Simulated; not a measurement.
# GaMn3N, a composed functional: a self-consistent calculation at fixed positions

Program: an electronic-structure code (development build), plane waves with its own PAW datasets. The cell matches entry 1009074 of the Crystallography Open Database, at 1.044 times its volume per atom.

## Input

Lengths are in Å, energies in eV and positions fractional. Keys for the starting density, mixing and convergence are left out.

```yaml
crystal:
  lattice:
    - [3.954309, 0.0, 0.0]
    - [0.0, 3.954309, 0.0]
    - [0.0, 0.0, 3.954309]
  atoms:
    - { symbol: Ga, position: [0.0, 0.0, 0.0] }
    - { symbol: Mn, position: [0.0, 0.5, 0.5] }
    - { symbol: Mn, position: [0.5, 0.0, 0.5] }
    - { symbol: Mn, position: [0.5, 0.5, 0.0] }
    - { symbol: "N", position: [0.5, 0.5, 0.5] }
kpoints:
  mp_grid: { grid: [5, 5, 5], shift: [0.5, 0.5, 0.5] }
magnetization:
  spin_polarized: false
scf:
  occupations: { method: fermi_dirac, width: 0.0704 }
  lower_state_search: "off"
hamiltonian:
  pseudopotentials: { kind: paw }
  xc: { exchange: { pbe: 0.33, slater: 0.67 }, correlation: pbe }
basis:
  ecutwfc: 420
```

## Result

- Free energy: -15610.1043 eV per cell, -3122.0209 eV per atom (its zero depends on the PAW datasets)
- Energy extrapolated to zero smearing: -15610.0172 eV per cell
- Valence electrons: 63
- k-points at the start of the run: 10
- Spin: not polarised

Electrons near each atom are the smooth valence density's integral over a sphere (radii in Å: Ga 1.40, Mn 1.40, N 1.02). The spheres may overlap, only waves up to 11 Å⁻¹ are summed, and the values aren't ionic charges.

| Atom | Electrons |
|---|---|
| Ga 1 | 11.99 |
| Mn 2 | 14.82 |
| Mn 3 | 14.82 |
| Mn 4 | 14.82 |
| N 5 | 5.04 |

Long-wave Fourier components of the smooth valence density, as its integral over the cell times exp(-iG·r), in electrons:

| h k l | d, Å | Re | Im |
|---|---|---|---|
| 0 0 1 | 3.954 | -5.50 | 0.00 |
| 0 1 0 | 3.954 | -5.50 | 0.00 |
| 1 0 0 | 3.954 | -5.50 | 0.00 |
| 0 1 1 | 2.796 | 1.84 | 0.00 |
| 0 1 -1 | 2.796 | 1.84 | 0.00 |
| 1 0 1 | 2.796 | 1.84 | 0.00 |
| 1 0 -1 | 2.796 | 1.84 | 0.00 |
| 1 1 0 | 2.796 | 1.84 | 0.00 |
| 1 -1 0 | 2.796 | 1.84 | 0.00 |
| 1 1 1 | 2.283 | 30.4 | 0.00 |
| 1 1 -1 | 2.283 | 30.4 | 0.00 |
| 1 -1 1 | 2.283 | 30.4 | 0.00 |
| 1 -1 -1 | 2.283 | 30.4 | 0.00 |
| 0 0 2 | 1.977 | 30.9 | 0.00 |

This state isn't known to be the ground state.
